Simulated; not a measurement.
# Nb2F12Li4, PBE: a self-consistent calculation at fixed positions

Program: an electronic-structure code (development build), plane waves with its own PAW datasets. The cell is strained, with displaced atoms. It was generated, and needn't be a real material.

## Input

Lengths are in Å, energies in eV and positions fractional. Keys for the starting density, mixing and convergence are left out.

```yaml
crystal:
  lattice:
    - [2.423091, 4.193928, 0.000962]
    - [-2.423423, 4.195152, 4.503882]
    - [2.424362, -4.193629, 4.502969]
  atoms:
    - { symbol: Nb, position: [0.952837, 0.013298, 0.968639] }
    - { symbol: Nb, position: [0.012648, 0.484784, 0.497223] }
    - { symbol: F, position: [0.344158, 0.937559, 0.303736] }
    - { symbol: F, position: [0.300456, 0.46379, 0.764583] }
    - { symbol: F, position: [0.989542, 0.807434, 0.487988] }
    - { symbol: F, position: [0.989533, 0.273936, 0.964994] }
    - { symbol: F, position: [0.633532, 0.132825, 0.127939] }
    - { symbol: F, position: [0.732272, 0.627754, 0.648523] }
    - { symbol: F, position: [0.007155, 0.696317, 0.03739] }
    - { symbol: F, position: [0.060572, 0.191063, 0.549831] }
    - { symbol: F, position: [0.673084, 0.558025, 0.235672] }
    - { symbol: F, position: [0.670712, 0.029222, 0.715633] }
    - { symbol: F, position: [0.333154, 0.368643, 0.383579] }
    - { symbol: F, position: [0.301673, 0.908448, 0.835343] }
    - { symbol: Li, position: [0.344426, 0.424973, 0.09836] }
    - { symbol: Li, position: [0.336412, 0.902799, 0.5758] }
    - { symbol: Li, position: [0.682403, 0.057286, 0.407596] }
    - { symbol: Li, position: [0.675219, 0.607273, 0.942442] }
kpoints:
  mp_grid: { grid: [4, 3, 3], shift: [0.5, 0.0, 0.0] }
magnetization:
  spin_polarized: false
scf:
  occupations: { method: cold, width: 0.0235 }
  lower_state_search: "off"
hamiltonian:
  pseudopotentials: { kind: paw }
  xc: pbe
basis:
  ecutwfc: 420
```

## Result

- Free energy: -19639.9274 eV per cell, -1091.1071 eV per atom (its zero depends on the PAW datasets)
- Energy extrapolated to zero smearing: -19639.9264 eV per cell
- Valence electrons: 122
- k-points at the start of the run: 18
- Spin: not polarised

Electrons near each atom are the smooth valence density's integral over a sphere (radii in Å: Nb 1.40, F 0.96, Li 1.40). The spheres may overlap, only waves up to 11 Å⁻¹ are summed, and the values aren't ionic charges.

| Atom | Electrons |
|---|---|
| Nb 1 | 12.48 |
| Nb 2 | 12.79 |
| F 3 | 6.73 |
| F 4 | 6.84 |
| F 5 | 6.78 |
| F 6 | 6.83 |
| F 7 | 6.76 |
| F 8 | 6.80 |
| F 9 | 6.77 |
| F 10 | 6.79 |
| F 11 | 6.82 |
| F 12 | 6.90 |
| F 13 | 6.81 |
| F 14 | 6.76 |
| Li 15 | 3.70 |
| Li 16 | 4.66 |
| Li 17 | 4.21 |
| Li 18 | 3.55 |

Long-wave Fourier components of the smooth valence density, as its integral over the cell times exp(-iG·r), in electrons:

| h k l | d, Å | Re | Im |
|---|---|---|---|
| 0 0 1 | 6.141 | -3.52 | 4.49 |
| 0 1 0 | 6.141 | 2.88 | -0.23 |
| 0 1 1 | 4.503 | 8.24 | 2.25 |
| 1 1 0 | 4.267 | -6.44 | 2.34 |
| 1 0 -1 | 4.265 | -1.42 | -0.72 |
| 0 1 -1 | 4.197 | 13.5 | -5.60 |
| 1 0 0 | 4.196 | 16.2 | -0.38 |
| 1 1 -1 | 4.194 | 16.2 | 2.23 |
| 1 1 1 | 3.071 | 17.3 | 1.37 |
| 0 0 2 | 3.070 | 12.9 | 0.74 |
| 0 2 0 | 3.070 | 18.3 | -1.27 |
| 1 2 0 | 3.070 | 19.5 | -1.72 |
| 1 -1 -1 | 3.070 | 11.0 | -0.20 |
| 1 0 -2 | 3.069 | 22.6 | 0.20 |

This state isn't known to be the ground state.
